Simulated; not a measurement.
# CTm2, PBE: a self-consistent calculation at fixed positions

Program: an electronic-structure code (development build), plane waves with its own PAW datasets. The cell is a crystal's, with a point defect. It was generated, and needn't be a real material.

## Input

Lengths are in Å, energies in eV and positions fractional. Keys for the starting density, mixing and convergence are left out.

```yaml
crystal:
  lattice:
    - [-2.28053, 2.903112, 3.319171]
    - [4.342758, -0.13027, -0.030892]
    - [2.108197, 2.897825, -3.430281]
  atoms:
    - { symbol: C, position: [0.867021, 0.015268, 0.90882] }
    - { symbol: Tm, position: [0.70903, 0.228121, 0.238821] }
    - { symbol: Tm, position: [0.29511, 0.751434, 0.803403] }
kpoints:
  mp_grid: { grid: [4, 5, 4], shift: [0.0, 0.5, 0.0] }
magnetization:
  spin_polarized: false
scf:
  occupations: { method: fermi_dirac }
  lower_state_search: "off"
hamiltonian:
  pseudopotentials: { kind: paw }
  xc: pbe
basis:
  ecutwfc: 420
```

## Result

- Free energy: -26072.0093 eV per cell, -8690.6698 eV per atom (its zero depends on the PAW datasets)
- Energy extrapolated to zero smearing: -26071.6469 eV per cell
- Valence electrons: 50
- k-points at the start of the run: 42
- Spin: not polarised

Electrons near each atom are the smooth valence density's integral over a sphere (radii in Å: C 1.06, Tm 1.40). The spheres may overlap, only waves up to 11 Å⁻¹ are summed, and the values aren't ionic charges.

| Atom | Electrons |
|---|---|
| C 1 | 3.33 |
| Tm 2 | 20.80 |
| Tm 3 | 20.84 |

Long-wave Fourier components of the smooth valence density, as its integral over the cell times exp(-iG·r), in electrons:

| h k l | d, Å | Re | Im |
|---|---|---|---|
| 0 0 1 | 4.471 | 10.4 | 0.83 |
| 1 0 0 | 4.304 | -7.75 | 2.62 |
| 1 -1 -1 | 3.669 | 2.52 | 1.06 |
| 0 1 0 | 3.617 | 5.41 | -0.11 |
| 1 -1 0 | 3.575 | -32.0 | 4.96 |
| 0 1 1 | 3.375 | -29.7 | 3.46 |
| 1 0 -1 | 3.357 | -30.5 | -3.28 |
| 1 0 1 | 2.895 | 27.6 | -1.74 |
| 0 1 -1 | 2.461 | 28.5 | 4.41 |
| 2 -1 -1 | 2.434 | 27.2 | 2.68 |
| 1 -1 -2 | 2.422 | 28.1 | 4.81 |
| 1 -1 1 | 2.342 | -10.2 | 3.70 |
| 1 1 0 | 2.340 | 26.3 | 2.29 |
| 2 -1 0 | 2.306 | 11.6 | 0.31 |

This state isn't known to be the ground state.
